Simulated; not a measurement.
# OReZr3, PBE with spin-orbit coupling: a self-consistent calculation at fixed positions

Program: an electronic-structure code (development build), plane waves with its own PAW datasets. The cell is a known structure type with other elements put in, at an estimated volume. It was generated, and needn't be a real material.

## Input

Lengths are in Å, energies in eV and positions fractional. Keys for the starting density, mixing and convergence are left out.

```yaml
crystal:
  lattice:
    - [4.09924328, 0.0, 0.0]
    - [0.0, 4.09924328, 0.0]
    - [0.0, 0.0, 4.09924328]
  atoms:
    - { symbol: O, position: [0.0, 0.0, 0.0] }
    - { symbol: Re, position: [0.5, 0.5, 0.5], spin: 2, spin_axis: [0.0, 0.0, 1.0] }
    - { symbol: Zr, position: [0.5, 0.0, 0.0] }
    - { symbol: Zr, position: [0.0, 0.5, 0.0] }
    - { symbol: Zr, position: [0.0, 0.0, 0.5] }
kpoints:
  mp_grid: { grid: [5, 5, 5], shift: [0.0, 0.0, 0.0] }
magnetization:
  noncollinear: true
  spin_orbit: true
scf:
  occupations: { method: fermi_dirac, width: 0.0317 }
hamiltonian:
  pseudopotentials: { kind: paw_fr }
  xc: pbe
basis:
  ecutwfc: 420
```

## Result

- Free energy: -24016.0733 eV per cell, -4803.2147 eV per atom (its zero depends on the PAW datasets)
- Energy extrapolated to zero smearing: -24016.0648 eV per cell
- Valence electrons: 57
- k-points at the start of the run: 18
- Spin: spinor wavefunctions, with every site's spin moment under 0.01 μB

Electrons near each atom are the smooth valence density's integral over a sphere (radii in Å: O 0.95, Re 1.40, Zr 1.40). The spheres may overlap, only waves up to 11 Å⁻¹ are summed, and the values aren't ionic charges.

| Atom | Electrons |
|---|---|
| O 1 | 6.11 |
| Re 2 | 13.86 |
| Zr 3 | 10.84 |
| Zr 4 | 10.84 |
| Zr 5 | 10.84 |

Long-wave Fourier components of the smooth valence density, as its integral over the cell times exp(-iG·r), in electrons:

| h k l | d, Å | Re | Im |
|---|---|---|---|
| 0 0 1 | 4.099 | 2.23 | 0.00 |
| 0 1 0 | 4.099 | 2.23 | 0.00 |
| 1 0 0 | 4.099 | 2.23 | 0.00 |
| 0 1 1 | 2.899 | 6.44 | 0.00 |
| 0 1 -1 | 2.899 | 6.44 | 0.00 |
| 1 0 1 | 2.899 | 6.44 | 0.00 |
| 1 0 -1 | 2.899 | 6.44 | 0.00 |
| 1 1 0 | 2.899 | 6.44 | 0.00 |
| 1 -1 0 | 2.899 | 6.44 | 0.00 |
| 1 1 1 | 2.367 | -15.3 | 0.00 |
| 1 1 -1 | 2.367 | -15.3 | 0.00 |
| 1 -1 1 | 2.367 | -15.3 | 0.00 |
| 1 -1 -1 | 2.367 | -15.3 | 0.00 |
| 0 0 2 | 2.050 | 17.8 | 0.00 |

This state isn't known to be the ground state.
